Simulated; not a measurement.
# O2Sb4Ba4Mn4, LDA: a self-consistent calculation at fixed positions

Program: an electronic-structure code (development build), plane waves with its own PAW datasets. The cell is a slab in vacuum. It was generated, and needn't be a real material.

## Input

Lengths are in Å, energies in eV and positions fractional. Keys for the starting density, mixing and convergence are left out.

```yaml
crystal:
  lattice:
    - [20.303432, 0.0, 0.0]
    - [0.004175, 4.770199, 0.0]
    - [0.0, 0.0, 20.04420997]
  atoms:
    - { symbol: O, position: [0.748042, 0.284039, 0.42420172] }
    - { symbol: O, position: [0.249401, 0.257494, 0.57172089] }
    - { symbol: Sb, position: [0.393322, 0.220912, 0.43290918] }
    - { symbol: Sb, position: [0.890454, 0.288398, 0.57593739] }
    - { symbol: Sb, position: [0.11832, 0.248891, 0.42406261] }
    - { symbol: Sb, position: [0.615834, 0.231331, 0.57564796] }
    - { symbol: Ba, position: [0.255733, 0.712587, 0.51045824] }
    - { symbol: Ba, position: [0.740145, 0.789953, 0.49722091] }
    - { symbol: Ba, position: [0.004088, 0.739695, 0.49264917] }
    - { symbol: Ba, position: [0.498556, 0.747596, 0.49610882] }
    - { symbol: Mn, position: [0.64281, 0.275194, 0.43447672], spin: 4.5 }
    - { symbol: Mn, position: [0.15637, 0.268885, 0.57425543], spin: -4.5 }
    - { symbol: Mn, position: [0.853519, 0.2566, 0.43418655], spin: 4.5 }
    - { symbol: Mn, position: [0.354612, 0.251716, 0.56738922], spin: -4.5 }
kpoints:
  mp_grid: { grid: [1, 4, 1], shift: [0.5, 0.5, 0.0] }
magnetization:
  spin_polarized: true
scf:
  occupations: { method: fermi_dirac }
hamiltonian:
  pseudopotentials: { kind: paw }
  xc: lda
efield:
  axis: 3
  dipole_correction: true
basis:
  ecutwfc: 420
```

## Result

- Free energy: -64927.7745 eV per cell, -4637.6982 eV per atom (its zero depends on the PAW datasets)
- Energy extrapolated to zero smearing: -64927.5796 eV per cell
- Valence electrons: 172
- k-points at the start of the run: 2
- Spin: collinear
- Total spin moment of the cell: about -0.1 μB

Electrons near each atom are the smooth valence density's integral over a sphere (radii in Å: O 0.95, Sb 1.40, Ba 1.40, Mn 1.40). The spheres may overlap, only waves up to 11 Å⁻¹ are summed, and the values aren't ionic charges. The spin moments are the program's own, from other spheres that don't overlap.

| Atom | Electrons | Spin moment, μB |
|---|---|---|
| O 1 | 5.50 | 0.11 |
| O 2 | 5.61 | -0.10 |
| Sb 3 | 13.06 | 0.06 |
| Sb 4 | 12.97 | -0.14 |
| Sb 5 | 12.98 | 0.13 |
| Sb 6 | 13.01 | -0.10 |
| Ba 7 | 7.36 | 0.00 |
| Ba 8 | 7.32 | -0.01 |
| Ba 9 | 7.30 | 0.00 |
| Ba 10 | 7.32 | -0.01 |
| Mn 11 | 13.88 | 3.69 |
| Mn 12 | 14.12 | -3.41 |
| Mn 13 | 13.82 | 3.76 |
| Mn 14 | 13.91 | -3.66 |

Long-wave Fourier components of the smooth valence density, as its integral over the cell times exp(-iG·r), in electrons:

| h k l | d, Å | Re | Im |
|---|---|---|---|
| 1 0 0 | 20.303 | -2.44 | -0.98 |
| 0 0 1 | 20.044 | -156 | 1.22 |
| 1 0 1 | 14.264 | 11.2 | 0.70 |
| 1 0 -1 | 14.264 | -5.75 | 1.02 |
| 2 0 0 | 10.152 | -19.2 | -0.98 |
| 0 0 2 | 10.022 | 114 | -1.56 |
| 2 0 1 | 9.056 | 16.5 | -1.46 |
| 2 0 -1 | 9.056 | 17.9 | 2.19 |
| 1 0 2 | 8.987 | -19.2 | -0.30 |
| 1 0 -2 | 8.987 | 12.5 | -0.72 |
| 2 0 2 | 7.132 | -10.6 | 4.53 |
| 2 0 -2 | 7.132 | -12.9 | -2.20 |
| 3 0 0 | 6.768 | 0.04 | 2.28 |
| 0 0 3 | 6.681 | -58.0 | 0.58 |

A later search on this cell and these settings reached a state 6.6 meV per atom lower, so the state above isn't the ground state.
